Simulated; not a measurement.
# Os4Hf4, r2SCAN: a self-consistent calculation at fixed positions

Program: an electronic-structure code (development build), plane waves with its own PAW datasets. The cell is strained, with displaced atoms. It was generated, and needn't be a real material.

## Input

Lengths are in Å, energies in eV and positions fractional. Keys for the starting density, mixing and convergence are left out.

```yaml
crystal:
  lattice:
    - [3.174436, 0.051358, -3.116853]
    - [-0.093826, 6.413146, -0.196542]
    - [3.372917, -0.145184, 3.315334]
  atoms:
    - { symbol: Os, position: [0.999104, 0.254304, 0.494922] }
    - { symbol: Os, position: [0.014277, 0.754739, 0.508367] }
    - { symbol: Os, position: [0.490781, 0.261945, 0.997049] }
    - { symbol: Os, position: [0.505732, 0.74702, 0.999872] }
    - { symbol: Hf, position: [0.000853, 0.010493, 0.006281] }
    - { symbol: Hf, position: [0.988971, 0.490905, 0.992226] }
    - { symbol: Hf, position: [0.500726, 0.998239, 0.504536] }
    - { symbol: Hf, position: [0.511032, 0.501103, 0.494809] }
kpoints:
  mp_grid: { grid: [4, 3, 4], shift: [0.5, 0.0, 0.5] }
magnetization:
  spin_polarized: false
scf:
  occupations: { method: fermi_dirac }
  lower_state_search: "off"
hamiltonian:
  pseudopotentials: { kind: paw }
  xc: r2scan
basis:
  ecutwfc: 500
```

## Result

- Free energy: -108528.1502 eV per cell, -13566.0188 eV per atom (its zero depends on the PAW datasets)
- Energy extrapolated to zero smearing: -108528.1189 eV per cell
- Valence electrons: 168
- k-points at the start of the run: 24
- Spin: not polarised

Electrons near each atom are the smooth valence density's integral over a sphere (radii in Å: Os 1.40, Hf 1.40). The spheres may overlap, only waves up to 11 Å⁻¹ are summed, and the values aren't ionic charges.

| Atom | Electrons |
|---|---|
| Os 1 | 15.05 |
| Os 2 | 14.98 |
| Os 3 | 15.06 |
| Os 4 | 14.97 |
| Hf 5 | 24.23 |
| Hf 6 | 24.31 |
| Hf 7 | 24.24 |
| Hf 8 | 24.29 |

Long-wave Fourier components of the smooth valence density, as its integral over the cell times exp(-iG·r), in electrons:

| h k l | d, Å | Re | Im |
|---|---|---|---|
| 0 1 0 | 6.402 | -1.30 | -2.40 |
| 0 0 1 | 4.722 | 0.00 | 0.62 |
| 1 0 0 | 4.447 | -0.02 | 1.63 |
| 0 1 -1 | 3.920 | -0.35 | -2.27 |
| 1 1 0 | 3.694 | 1.13 | -5.60 |
| 0 1 1 | 3.691 | -1.81 | -3.25 |
| 1 -1 0 | 3.613 | 0.96 | 0.12 |
| 1 0 1 | 3.268 | 33.8 | 0.70 |
| 1 0 -1 | 3.207 | 33.6 | 0.17 |
| 0 2 0 | 3.201 | 33.5 | 2.06 |
| 1 -1 1 | 2.942 | 3.45 | -0.90 |
| 1 1 -1 | 2.939 | 0.14 | 0.61 |
| 1 1 1 | 2.881 | -1.63 | -4.32 |
| 1 -1 -1 | 2.801 | 1.50 | 4.09 |

This state isn't known to be the ground state.
